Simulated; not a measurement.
# S2Cs4, r2SCAN with spin-orbit coupling: a self-consistent calculation at fixed positions

Program: an electronic-structure code (development build), plane waves with its own PAW datasets. The cell is a known structure type with other elements put in, at an estimated volume. It was generated, and needn't be a real material.

## Input

Lengths are in Å, energies in eV and positions fractional. Keys for the starting density, mixing and convergence are left out.

```yaml
crystal:
  lattice:
    - [3.106797, 5.381125, 0.0]
    - [-3.106797, 5.381125, 0.0]
    - [0.0, 0.0, 8.527628]
  atoms:
    - { symbol: S, position: [0.3333, 0.3334, 0.25] }
    - { symbol: S, position: [0.6666, 0.6667, 0.75] }
    - { symbol: Cs, position: [0.0, 0.0, 0.0] }
    - { symbol: Cs, position: [0.0, 0.0, 0.5] }
    - { symbol: Cs, position: [0.6667, 0.6666, 0.25] }
    - { symbol: Cs, position: [0.3334, 0.3333, 0.75] }
kpoints:
  mp_grid: { grid: [4, 4, 2], shift: [0.0, 0.0, 0.0] }
magnetization:
  noncollinear: true
  spin_orbit: true
scf:
  occupations: { method: cold, width: 0.0345 }
hamiltonian:
  pseudopotentials: { kind: paw_fr }
  xc: r2scan
basis:
  ecutwfc: 500
```

## Result

- Free energy: -24509.9643 eV per cell, -4084.9940 eV per atom (its zero depends on the PAW datasets)
- Energy extrapolated to zero smearing: -24509.9643 eV per cell
- Valence electrons: 48
- k-points at the start of the run: 14
- Spin: spinor wavefunctions, with every site's spin moment under 0.01 μB

Electrons near each atom are the smooth valence density's integral over a sphere (radii in Å: S 1.32, Cs 1.40). The spheres may overlap, only waves up to 11 Å⁻¹ are summed, and the values aren't ionic charges.

| Atom | Electrons |
|---|---|
| S 1 | 5.14 |
| S 2 | 5.14 |
| Cs 3 | 6.66 |
| Cs 4 | 6.66 |
| Cs 5 | 6.68 |
| Cs 6 | 6.68 |

Long-wave Fourier components of the smooth valence density, as the integral over the cell of the density times exp(-iG·r), in electrons:

| h k l | d, Å | Re | Im |
|---|---|---|---|
| 1 0 0 | 5.381 | 0.83 | 0.00 |
| 0 1 0 | 5.381 | 0.83 | 0.00 |
| 1 1 0 | 5.381 | 0.84 | 0.00 |
| 1 0 1 | 4.551 | 1.32 | -0.01 |
| 1 0 -1 | 4.551 | -1.32 | 0.01 |
| 0 1 1 | 4.551 | 1.32 | 0.01 |
| 0 1 -1 | 4.551 | -1.32 | -0.01 |
| 1 1 1 | 4.551 | -1.32 | 0.00 |
| 1 1 -1 | 4.551 | 1.32 | 0.00 |
| 0 0 2 | 4.264 | -8.63 | 0.00 |
| 1 0 2 | 3.342 | 14.1 | 0.00 |
| 1 0 -2 | 3.342 | 14.1 | 0.00 |
| 0 1 2 | 3.342 | 14.1 | 0.00 |
| 0 1 -2 | 3.342 | 14.1 | 0.00 |

This state isn't known to be the ground state.
